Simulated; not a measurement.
# K2F6RhNa, PBEsol: a self-consistent calculation at fixed positions

Program: an electronic-structure code (development build), plane waves with its own PAW datasets. The cell matches entry 1539957 of the Crystallography Open Database, at 1.026 times its volume per atom.

## Input

Lengths are in Å, energies in eV and positions fractional. Keys for the starting density, mixing and convergence are left out.

```yaml
crystal:
  lattice:
    - [0.0, 4.216873, 4.216873]
    - [4.216873, 0.0, 4.216873]
    - [4.216873, 4.216873, 0.0]
  atoms:
    - { symbol: K, position: [0.25, 0.25, 0.25] }
    - { symbol: K, position: [0.75, 0.75, 0.75] }
    - { symbol: F, position: [0.762, 0.238, 0.238] }
    - { symbol: F, position: [0.238, 0.762, 0.238] }
    - { symbol: F, position: [0.238, 0.762, 0.762] }
    - { symbol: F, position: [0.762, 0.238, 0.762] }
    - { symbol: F, position: [0.238, 0.238, 0.762] }
    - { symbol: F, position: [0.762, 0.762, 0.238] }
    - { symbol: Rh, position: [0.0, 0.0, 0.0] }
    - { symbol: Na, position: [0.5, 0.5, 0.5] }
kpoints:
  mp_grid: { grid: [4, 4, 4], shift: [0.0, 0.0, 0.0] }
magnetization:
  spin_polarized: false
scf:
  occupations: { method: fermi_dirac }
  lower_state_search: "off"
hamiltonian:
  pseudopotentials: { kind: paw }
  xc: pbesol
basis:
  ecutwfc: 420
```

## Result

- Free energy: -15656.2311 eV per cell, -1565.6231 eV per atom (its zero depends on the PAW datasets)
- Energy extrapolated to zero smearing: -15656.2310 eV per cell
- Valence electrons: 86
- k-points at the start of the run: 8
- Spin: not polarised

Electrons near each atom are the smooth valence density's integral over a sphere (radii in Å: K 1.40, F 0.96, Rh 1.40, Na 1.40). The spheres may overlap, only waves up to 11 Å⁻¹ are summed, and the values aren't ionic charges.

| Atom | Electrons |
|---|---|
| K 1 | 7.80 |
| K 2 | 7.80 |
| F 3 | 6.68 |
| F 4 | 6.68 |
| F 5 | 6.68 |
| F 6 | 6.68 |
| F 7 | 6.68 |
| F 8 | 6.68 |
| Rh 9 | 16.53 |
| Na 10 | 8.56 |

Long-wave Fourier components of the smooth valence density, as its integral over the cell times exp(-iG·r), in electrons:

| h k l | d, Å | Re | Im |
|---|---|---|---|
| 0 0 1 | 4.869 | 8.97 | 0.00 |
| 0 1 0 | 4.869 | 8.97 | 0.00 |
| 1 0 0 | 4.869 | 8.97 | 0.00 |
| 1 1 1 | 4.869 | 8.97 | 0.00 |
| 0 1 1 | 4.217 | 20.3 | 0.00 |
| 1 0 1 | 4.217 | 20.3 | 0.00 |
| 1 1 0 | 4.217 | 20.3 | 0.00 |
| 0 1 -1 | 2.982 | 16.4 | 0.00 |
| 1 0 -1 | 2.982 | 16.4 | 0.00 |
| 1 1 2 | 2.982 | 16.4 | 0.00 |
| 1 2 1 | 2.982 | 16.4 | 0.00 |
| 1 -1 0 | 2.982 | 16.4 | 0.00 |
| 2 1 1 | 2.982 | 16.4 | 0.00 |
| 0 1 2 | 2.543 | 2.15 | 0.00 |

This state isn't known to be the ground state.
